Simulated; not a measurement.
# S4Fe2K2, r2SCAN: a self-consistent calculation at fixed positions

Program: an electronic-structure code (development build), plane waves with its own PAW datasets. The cell is a slab in vacuum. It was generated, and needn't be a real material.

## Input

Lengths are in Å, energies in eV and positions fractional. Keys for the starting density, mixing and convergence are left out.

```yaml
crystal:
  lattice:
    - [6.712344, 0.0, 0.0]
    - [-1.976208, -9.022922, 0.0]
    - [0.0, 0.0, 18.34421922]
  atoms:
    - { symbol: S, position: [0.123745, 0.769476, 0.52616306] }
    - { symbol: S, position: [0.759443, 0.454532, 0.50911191] }
    - { symbol: S, position: [0.626432, 0.782919, 0.47375962] }
    - { symbol: S, position: [0.945276, 0.107616, 0.48691396] }
    - { symbol: Fe, position: [0.839643, 0.678447, 0.53663877] }
    - { symbol: Fe, position: [0.970942, 0.915472, 0.46336123] }
    - { symbol: K, position: [0.224515, 0.450328, 0.47050712] }
    - { symbol: K, position: [0.449161, 0.103464, 0.50733446] }
kpoints:
  mp_grid: { grid: [3, 2, 1], shift: [0.5, 0.5, 0.0] }
magnetization:
  spin_polarized: false
scf:
  occupations: { method: fermi_dirac }
  lower_state_search: "off"
hamiltonian:
  pseudopotentials: { kind: paw }
  xc: r2scan
efield:
  axis: 3
  dipole_correction: true
basis:
  ecutwfc: 500
```

## Result

- Free energy: -15680.2416 eV per cell, -1960.0302 eV per atom (its zero depends on the PAW datasets)
- Energy extrapolated to zero smearing: -15680.0885 eV per cell
- Valence electrons: 74
- k-points at the start of the run: 3
- Spin: not polarised

Electrons near each atom are the smooth valence density's integral over a sphere (radii in Å: S 1.32, Fe 1.40, K 1.40). The spheres may overlap, only waves up to 11 Å⁻¹ are summed, and the values aren't ionic charges.

| Atom | Electrons |
|---|---|
| S 1 | 5.69 |
| S 2 | 5.31 |
| S 3 | 5.24 |
| S 4 | 5.65 |
| Fe 5 | 16.34 |
| Fe 6 | 16.22 |
| K 7 | 7.79 |
| K 8 | 7.79 |

Long-wave Fourier components of the smooth valence density, as its integral over the cell times exp(-iG·r), in electrons:

| h k l | d, Å | Re | Im |
|---|---|---|---|
| 0 0 1 | 18.344 | -71.6 | -1.34 |
| 0 0 2 | 9.172 | 64.8 | 2.49 |
| 0 1 0 | 9.023 | 6.10 | 20.1 |
| 0 1 1 | 8.097 | -7.72 | -22.8 |
| 0 1 -1 | 8.097 | -4.17 | -15.6 |
| 1 0 0 | 6.557 | 21.7 | 12.5 |
| 0 1 2 | 6.432 | 8.84 | 23.4 |
| 0 1 -2 | 6.432 | 2.16 | 9.90 |
| 1 0 1 | 6.174 | -23.2 | -13.2 |
| 1 0 -1 | 6.174 | -18.4 | -10.8 |
| 0 0 3 | 6.115 | -54.8 | -3.31 |
| 1 -1 0 | 5.943 | 18.9 | -16.2 |
| 1 -1 1 | 5.654 | -13.0 | 12.7 |
| 1 -1 -1 | 5.654 | -23.2 | 18.7 |

This state isn't known to be the ground state.
